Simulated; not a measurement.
# Bi2Cl4Cu2S2, PBE: a self-consistent calculation at fixed positions

Program: an electronic-structure code (development build), plane waves with its own PAW datasets. The cell is a slab in vacuum. It was generated, and needn't be a real material.

## Input

Lengths are in Å, energies in eV and positions fractional. Keys for the starting density, mixing and convergence are left out.

```yaml
crystal:
  lattice:
    - [10.604149, 0.0, 0.0]
    - [0.538907, -3.893589, 0.0]
    - [0.0, 0.0, 20.92598175]
  atoms:
    - { symbol: Bi, position: [0.525641, 0.162709, 0.53639514] }
    - { symbol: Bi, position: [0.911985, 0.450292, 0.60880304] }
    - { symbol: Cl, position: [0.29048, 0.237827, 0.48460649] }
    - { symbol: Cl, position: [0.768845, 0.485967, 0.51180498] }
    - { symbol: Cl, position: [0.524417, 0.575927, 0.40566868] }
    - { symbol: Cl, position: [0.044992, 0.347612, 0.39119696] }
    - { symbol: Cu, position: [0.219925, 0.747286, 0.5801828] }
    - { symbol: Cu, position: [0.873449, 0.930901, 0.43826058] }
    - { symbol: S, position: [0.423137, 0.706061, 0.60308567] }
    - { symbol: S, position: [0.00638, 0.910777, 0.54649992] }
kpoints:
  mp_grid: { grid: [2, 5, 1], shift: [0.0, 0.5, 0.0] }
magnetization:
  spin_polarized: false
scf:
  occupations: { method: fermi_dirac }
hamiltonian:
  pseudopotentials: { kind: paw }
  xc: pbe
basis:
  ecutwfc: 420
efield:
  axis: 3
  dipole_correction: true
```

## Result

- Free energy: -44166.3454 eV per cell, -4416.6345 eV per atom (its zero depends on the PAW datasets)
- Energy extrapolated to zero smearing: -44166.2818 eV per cell
- Valence electrons: 108
- k-points at the start of the run: 6
- Spin: not polarised

Electrons near each atom are the smooth valence density's integral over a sphere (radii in Å: Bi 1.40, Cl 1.28, Cu 1.40, S 1.32). The spheres may overlap, only waves up to 11 Å⁻¹ are summed, and the values aren't ionic charges.

| Atom | Electrons |
|---|---|
| Bi 1 | 12.60 |
| Bi 2 | 12.80 |
| Cl 3 | 6.09 |
| Cl 4 | 6.20 |
| Cl 5 | 6.03 |
| Cl 6 | 6.02 |
| Cu 7 | 18.33 |
| Cu 8 | 17.85 |
| S 9 | 5.36 |
| S 10 | 5.29 |

Long-wave Fourier components of the smooth valence density, as its integral over the cell times exp(-iG·r), in electrons:

| h k l | d, Å | Re | Im |
|---|---|---|---|
| 0 0 1 | 20.926 | -94.9 | 11.3 |
| 1 0 0 | 10.504 | 13.9 | 0.82 |
| 0 0 2 | 10.463 | 61.4 | -17.9 |
| 1 0 1 | 9.388 | -2.14 | -1.67 |
| 1 0 -1 | 9.388 | -19.2 | -0.71 |
| 1 0 2 | 7.413 | -13.1 | 4.38 |
| 1 0 -2 | 7.413 | 18.5 | 0.18 |
| 0 0 3 | 6.975 | -21.2 | 17.8 |
| 1 0 3 | 5.811 | 26.8 | -9.25 |
| 1 0 -3 | 5.811 | -13.9 | 1.31 |
| 2 0 0 | 5.252 | 7.11 | 20.3 |
| 0 0 4 | 5.231 | -11.6 | -12.1 |
| 2 0 1 | 5.094 | -5.82 | -22.5 |
| 2 0 -1 | 5.094 | -3.66 | -12.7 |

This state isn't known to be the ground state.
